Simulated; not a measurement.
# NaBiSr2Cl6, HSE06: a self-consistent calculation at fixed positions

Program: an electronic-structure code (development build), plane waves with its own PAW datasets. The cell is a known structure type with other elements put in, at an estimated volume. It was generated, and needn't be a real material.

## Input

Lengths are in Å, energies in eV and positions fractional. Keys for the starting density, mixing and convergence are left out.

```yaml
crystal:
  lattice:
    - [0.0, 5.263014, 5.263014]
    - [5.263014, 0.0, 5.263014]
    - [5.263014, 5.263014, 0.0]
  atoms:
    - { symbol: Na, position: [0.0, 0.0, 0.0] }
    - { symbol: Bi, position: [0.5, 0.5, 0.5] }
    - { symbol: Sr, position: [0.25, 0.25, 0.25] }
    - { symbol: Sr, position: [0.75, 0.75, 0.75] }
    - { symbol: Cl, position: [0.7477, 0.2523, 0.2523] }
    - { symbol: Cl, position: [0.2523, 0.7477, 0.2523] }
    - { symbol: Cl, position: [0.2523, 0.7477, 0.7477] }
    - { symbol: Cl, position: [0.7477, 0.2523, 0.7477] }
    - { symbol: Cl, position: [0.2523, 0.2523, 0.7477] }
    - { symbol: Cl, position: [0.7477, 0.7477, 0.2523] }
kpoints:
  mp_grid: { grid: [2, 2, 2], shift: [0, 0, 0] }
magnetization:
  spin_polarized: false
scf:
  occupations: { method: gaussian, width: 0.1436 }
hamiltonian:
  pseudopotentials: { kind: paw }
  xc: hse06
basis:
  ecutwfc: 420
```

## Result

The hybrid ran on the mesh above. Its free energy and density were then corrected to a 3×3×3 mesh, by adding the change that a PBE run showed between the two meshes.

- Free energy: -27473.3199 eV per cell, -2747.3320 eV per atom (its zero depends on the PAW datasets)
- Valence electrons: 86
- k-points at the start of the run: 3
- Spin: not polarised

Electrons near each atom are the smooth valence density's integral over a sphere (radii in Å: Na 1.40, Bi 1.40, Sr 1.40, Cl 1.28). The spheres may overlap, only waves up to 11 Å⁻¹ are summed, and the values aren't ionic charges.

| Atom | Electrons |
|---|---|
| Na 1 | 8.41 |
| Bi 2 | 12.76 |
| Sr 3 | 7.83 |
| Sr 4 | 7.83 |
| Cl 5 | 6.25 |
| Cl 6 | 6.25 |
| Cl 7 | 6.25 |
| Cl 8 | 6.25 |
| Cl 9 | 6.25 |
| Cl 10 | 6.25 |

Long-wave Fourier components of the smooth valence density, as its integral over the cell times exp(-iG·r), in electrons:

| h k l | d, Å | Re | Im |
|---|---|---|---|
| 0 0 1 | 6.077 | -4.73 | 0.00 |
| 0 1 0 | 6.077 | -4.73 | 0.00 |
| 1 0 0 | 6.077 | -4.73 | 0.00 |
| 1 1 1 | 6.077 | -4.73 | 0.00 |
| 0 1 1 | 5.263 | 16.7 | 0.00 |
| 1 0 1 | 5.263 | 16.7 | 0.00 |
| 1 1 0 | 5.263 | 16.7 | 0.00 |
| 0 1 -1 | 3.721 | 18.8 | 0.00 |
| 1 0 -1 | 3.721 | 18.8 | 0.00 |
| 1 1 2 | 3.721 | 18.8 | 0.00 |
| 1 2 1 | 3.721 | 18.8 | 0.00 |
| 1 -1 0 | 3.721 | 18.8 | 0.00 |
| 2 1 1 | 3.721 | 18.8 | 0.00 |
| 0 1 2 | 3.174 | -1.38 | 0.00 |

This state isn't known to be the ground state.
